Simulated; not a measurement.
# Pt2Sn2, a composed functional: a self-consistent calculation at fixed positions

Program: an electronic-structure code (development build), plane waves with its own PAW datasets. The cell is a known structure type with other elements put in, at an estimated volume, with no exact symmetry. It was generated, and needn't be a real material.

## Input

Lengths are in Å, energies in eV and positions fractional. Keys for the starting density, mixing and convergence are left out.

```yaml
crystal:
  lattice:
    - [4.2986832, -0.03157181, 0.1087296]
    - [-2.17668285, 3.65034194, 0.0620615]
    - [0.14422931, 0.17833071, 5.43520094]
  atoms:
    - { symbol: Pt, position: [0.135095, 0.08691, 0.014423] }
    - { symbol: Pt, position: [0.959428, 0.006524, 0.536965] }
    - { symbol: Sn, position: [0.469829, 0.684676, 0.270609] }
    - { symbol: Sn, position: [0.665062, 0.295562, 0.789915] }
kpoints:
  mp_grid: { grid: [5, 5, 4], shift: [0.0, 0.5, 0.0] }
magnetization:
  spin_polarized: false
scf:
  occupations: { method: fermi_dirac }
  lower_state_search: "off"
hamiltonian:
  pseudopotentials: { kind: paw }
  xc: { exchange: { rpw86: 0.11, rpbe: 0.89 }, correlation: pbe }
basis:
  ecutwfc: 420
```

## Result

- Free energy: -37162.3511 eV per cell, -9290.5878 eV per atom (its zero depends on the PAW datasets)
- Energy extrapolated to zero smearing: -37162.3219 eV per cell
- Valence electrons: 64
- k-points at the start of the run: 51
- Spin: not polarised

Electrons near each atom are the smooth valence density's integral over a sphere (radii in Å: Pt 1.40, Sn 1.40). The spheres may overlap, only waves up to 11 Å⁻¹ are summed, and the values aren't ionic charges.

| Atom | Electrons |
|---|---|
| Pt 1 | 17.31 |
| Pt 2 | 17.17 |
| Sn 3 | 12.39 |
| Sn 4 | 12.60 |

Long-wave Fourier components of the smooth valence density, as its integral over the cell times exp(-iG·r), in electrons:

| h k l | d, Å | Re | Im |
|---|---|---|---|
| 0 0 1 | 5.421 | 1.71 | 1.89 |
| 1 -1 0 | 3.724 | 20.1 | 2.29 |
| 1 0 0 | 3.667 | 6.61 | 0.00 |
| 0 1 0 | 3.628 | 17.0 | -7.50 |
| 1 0 1 | 3.154 | -13.3 | -3.51 |
| 0 1 1 | 3.111 | 13.4 | -5.66 |
| 1 -1 1 | 3.087 | 11.4 | -14.9 |
| 1 -1 -1 | 3.052 | -14.1 | -3.29 |
| 1 0 -1 | 2.933 | 6.38 | -14.4 |
| 0 1 -1 | 2.928 | -15.6 | -10.6 |
| 0 0 2 | 2.711 | 4.77 | -0.67 |
| 1 0 2 | 2.266 | 17.9 | -14.9 |
| 0 1 2 | 2.243 | 17.7 | -10.5 |
| 1 -1 2 | 2.204 | 16.9 | -8.06 |

This state isn't known to be the ground state.
